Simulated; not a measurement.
# I4, PBE: a self-consistent calculation at fixed positions

Program: an electronic-structure code (development build), plane waves with its own PAW datasets. The cell is a known structure type with other elements put in, at an estimated volume. It was generated, and needn't be a real material.

## Input

Lengths are in Å, energies in eV and positions fractional. Keys for the starting density, mixing and convergence are left out.

```yaml
crystal:
  lattice:
    - [-3.682098, 0.0, 2.643558]
    - [0.0, -9.748118, 0.0]
    - [3.682098, 0.0, 2.643558]
  atoms:
    - { symbol: I, position: [0.13, 0.9, 0.13] }
    - { symbol: I, position: [0.63, 0.6, 0.63] }
    - { symbol: I, position: [0.87, 0.1, 0.87] }
    - { symbol: I, position: [0.37, 0.4, 0.37] }
kpoints:
  mp_grid: { grid: [4, 2, 4], shift: [0.5, 0.5, 0.5] }
magnetization:
  spin_polarized: false
scf:
  occupations: { method: fermi_dirac }
  lower_state_search: "off"
hamiltonian:
  pseudopotentials: { kind: paw }
  xc: pbe
basis:
  ecutwfc: 420
```

## Result

- Free energy: -30049.6981 eV per cell, -7512.4245 eV per atom (its zero depends on the PAW datasets)
- Energy extrapolated to zero smearing: -30049.6981 eV per cell
- Valence electrons: 68
- k-points at the start of the run: 6
- Spin: not polarised

Electrons near each atom are the smooth valence density's integral over a sphere (radii in Å: I 1.40). The spheres may overlap, only waves up to 11 Å⁻¹ are summed, and the values aren't ionic charges.

| Atom | Electrons |
|---|---|
| I 1 | 15.23 |
| I 2 | 15.23 |
| I 3 | 15.23 |
| I 4 | 15.23 |

Long-wave Fourier components of the smooth valence density, as its integral over the cell times exp(-iG·r), in electrons:

| h k l | d, Å | Re | Im |
|---|---|---|---|
| 0 2 0 | 4.874 | 16.9 | 0.00 |
| 0 1 1 | 3.930 | 27.0 | 0.00 |
| 0 1 -1 | 3.930 | 27.0 | 0.00 |
| 1 1 0 | 3.930 | 27.0 | 0.00 |
| 1 -1 0 | 3.930 | 27.0 | 0.00 |
| 1 0 -1 | 3.682 | 46.6 | 0.00 |
| 0 2 1 | 3.222 | 29.7 | 0.00 |
| 0 2 -1 | 3.222 | -29.7 | 0.00 |
| 1 2 0 | 3.222 | 29.7 | 0.00 |
| 1 -2 0 | 3.222 | -29.7 | 0.00 |
| 1 2 -1 | 2.938 | 12.4 | 0.00 |
| 1 -2 -1 | 2.938 | 12.4 | 0.00 |
| 1 0 1 | 2.644 | -2.05 | 0.00 |
| 0 3 1 | 2.591 | -7.80 | 0.00 |

This state isn't known to be the ground state.
